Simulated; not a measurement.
# Sb2Mg2Ba, a composed functional: a self-consistent calculation at fixed positions

Program: an electronic-structure code (development build), plane waves with its own PAW datasets. The cell is a known structure type with other elements put in, then strained and with its atoms displaced. It was generated, and needn't be a real material.

## Input

Lengths are in Å, energies in eV and positions fractional. Keys for the starting density, mixing and convergence are left out.

```yaml
crystal:
  lattice:
    - [2.409739, 4.175229, 0.085986]
    - [-2.200545, 4.05445, -0.038758]
    - [0.210986, 0.046118, 7.687098]
  atoms:
    - { symbol: Sb, position: [0.325428, 0.326596, 0.259488] }
    - { symbol: Sb, position: [0.714366, 0.631431, 0.760811] }
    - { symbol: Mg, position: [0.337602, 0.319973, 0.625021] }
    - { symbol: Mg, position: [0.655056, 0.602413, 0.347475] }
    - { symbol: Ba, position: [0.016429, 0.001144, 0.991817] }
kpoints:
  mp_grid: { grid: [5, 5, 3], shift: [0.0, 0.0, 0.5] }
magnetization:
  spin_polarized: false
scf:
  occupations: { method: fermi_dirac }
  lower_state_search: "off"
hamiltonian:
  pseudopotentials: { kind: paw }
  xc: { exchange: b88, correlation: vwn5 }
basis:
  ecutwfc: 420
```

## Result

- Free energy: -23045.9347 eV per cell, -4609.1869 eV per atom (its zero depends on the PAW datasets)
- Energy extrapolated to zero smearing: -23045.9339 eV per cell
- Valence electrons: 60
- k-points at the start of the run: 38
- Spin: not polarised

Electrons near each atom are the smooth valence density's integral over a sphere (radii in Å: Sb 1.40, Mg 1.40, Ba 1.40). The spheres may overlap, only waves up to 11 Å⁻¹ are summed, and the values aren't ionic charges.

| Atom | Electrons |
|---|---|
| Sb 1 | 13.43 |
| Sb 2 | 13.40 |
| Mg 3 | 8.92 |
| Mg 4 | 8.94 |
| Ba 5 | 7.48 |

Long-wave Fourier components of the smooth valence density, as its integral over the cell times exp(-iG·r), in electrons:

| h k l | d, Å | Re | Im |
|---|---|---|---|
| 0 0 1 | 7.678 | -3.54 | -0.58 |
| 1 1 0 | 4.111 | -12.3 | -1.96 |
| 1 0 0 | 4.105 | -10.9 | 0.21 |
| 0 1 0 | 3.930 | -17.0 | -4.10 |
| 0 0 2 | 3.839 | -19.1 | 2.79 |
| 1 0 1 | 3.703 | 0.44 | 5.17 |
| 1 1 1 | 3.639 | 14.1 | -4.09 |
| 1 1 -1 | 3.610 | 1.47 | 0.57 |
| 0 1 -1 | 3.559 | 18.1 | 2.56 |
| 1 0 -1 | 3.543 | 19.2 | -1.58 |
| 0 1 1 | 3.441 | 2.15 | 3.95 |
| 1 0 2 | 2.881 | -1.22 | -3.46 |
| 1 1 2 | 2.819 | 25.2 | 4.62 |
| 0 1 -2 | 2.805 | 24.5 | 3.10 |

This state isn't known to be the ground state.
